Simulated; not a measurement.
# Ge8Li4Ca4, a composed functional: a self-consistent calculation at fixed positions

Program: an electronic-structure code (development build), plane waves with its own PAW datasets. The cell is disordered. It was generated, and needn't be a real material.

## Input

Lengths are in Å, energies in eV and positions fractional. Keys for the starting density, mixing and convergence are left out.

```yaml
crystal:
  lattice:
    - [7.390254, 0.670779, 0.362911]
    - [1.429804, 7.007009, 0.498032]
    - [-0.292162, -2.800677, 6.597943]
  atoms:
    - { symbol: Ge, position: [0.804489, 0.902795, 0.091711] }
    - { symbol: Ge, position: [0.292703, 0.192898, 0.57578] }
    - { symbol: Ge, position: [0.164414, 0.248182, 0.921544] }
    - { symbol: Ge, position: [0.191612, 0.698847, 0.260946] }
    - { symbol: Li, position: [0.631358, 0.351854, 0.227492] }
    - { symbol: Li, position: [0.534161, 0.610924, 0.626022] }
    - { symbol: Li, position: [0.440214, 0.075039, 0.095305] }
    - { symbol: Li, position: [0.111668, 0.571711, 0.791664] }
    - { symbol: Ge, position: [0.376158, 0.714068, 0.974204] }
    - { symbol: Ge, position: [0.484307, 0.291788, 0.877495] }
    - { symbol: Ge, position: [0.626293, 0.211263, 0.523738] }
    - { symbol: Ge, position: [0.88995, 0.594933, 0.504397] }
    - { symbol: Ca, position: [0.780153, 0.482346, 0.921751] }
    - { symbol: Ca, position: [0.983595, 0.984867, 0.631691] }
    - { symbol: Ca, position: [0.562613, 0.808955, 0.34045] }
    - { symbol: Ca, position: [0.042788, 0.162902, 0.257572] }
kpoints:
  mp_grid: { grid: [3, 3, 3], shift: [0.5, 0.5, 0.5] }
magnetization:
  spin_polarized: false
scf:
  occupations: { method: cold, width: 0.0264 }
  lower_state_search: "off"
hamiltonian:
  pseudopotentials: { kind: paw }
  xc: { exchange: { rpbe: 0.68, slater: 0.32 }, correlation: pbesol }
basis:
  ecutwfc: 420
```

## Result

- Free energy: -42169.2245 eV per cell, -2635.5765 eV per atom (its zero depends on the PAW datasets)
- Energy extrapolated to zero smearing: -42169.2236 eV per cell
- Valence electrons: 164
- k-points at the start of the run: 14
- Spin: not polarised

Electrons near each atom are the smooth valence density's integral over a sphere (radii in Å: Ge 1.40, Li 1.40, Ca 1.40). The spheres may overlap, only waves up to 11 Å⁻¹ are summed, and the values aren't ionic charges.

| Atom | Electrons |
|---|---|
| Ge 1 | 12.77 |
| Ge 2 | 13.03 |
| Ge 3 | 13.05 |
| Ge 4 | 12.70 |
| Li 5 | 2.75 |
| Li 6 | 2.73 |
| Li 7 | 2.85 |
| Li 8 | 2.84 |
| Ge 9 | 12.94 |
| Ge 10 | 13.01 |
| Ge 11 | 12.99 |
| Ge 12 | 12.81 |
| Ca 13 | 8.57 |
| Ca 14 | 8.50 |
| Ca 15 | 8.61 |
| Ca 16 | 8.54 |

Long-wave Fourier components of the smooth valence density, as its integral over the cell times exp(-iG·r), in electrons:

| h k l | d, Å | Re | Im |
|---|---|---|---|
| 1 0 0 | 7.093 | -3.09 | -5.98 |
| 0 0 1 | 6.765 | 4.22 | 0.24 |
| 0 1 0 | 6.473 | 1.35 | -10.1 |
| 0 1 -1 | 5.718 | -34.0 | 15.8 |
| 1 1 0 | 5.695 | -5.68 | 7.80 |
| 1 0 1 | 5.077 | -2.52 | -18.4 |
| 1 1 -1 | 4.970 | 11.0 | 2.79 |
| 1 0 -1 | 4.732 | -11.4 | -2.56 |
| 1 -1 0 | 4.201 | 10.3 | -9.50 |
| 1 -1 1 | 4.068 | 28.4 | 37.4 |
| 0 1 1 | 4.054 | 23.2 | -3.18 |
| 1 1 1 | 3.926 | 8.39 | -11.4 |
| 2 1 0 | 3.591 | -19.8 | -9.76 |
| 2 0 0 | 3.546 | -4.19 | 0.43 |

This state isn't known to be the ground state.
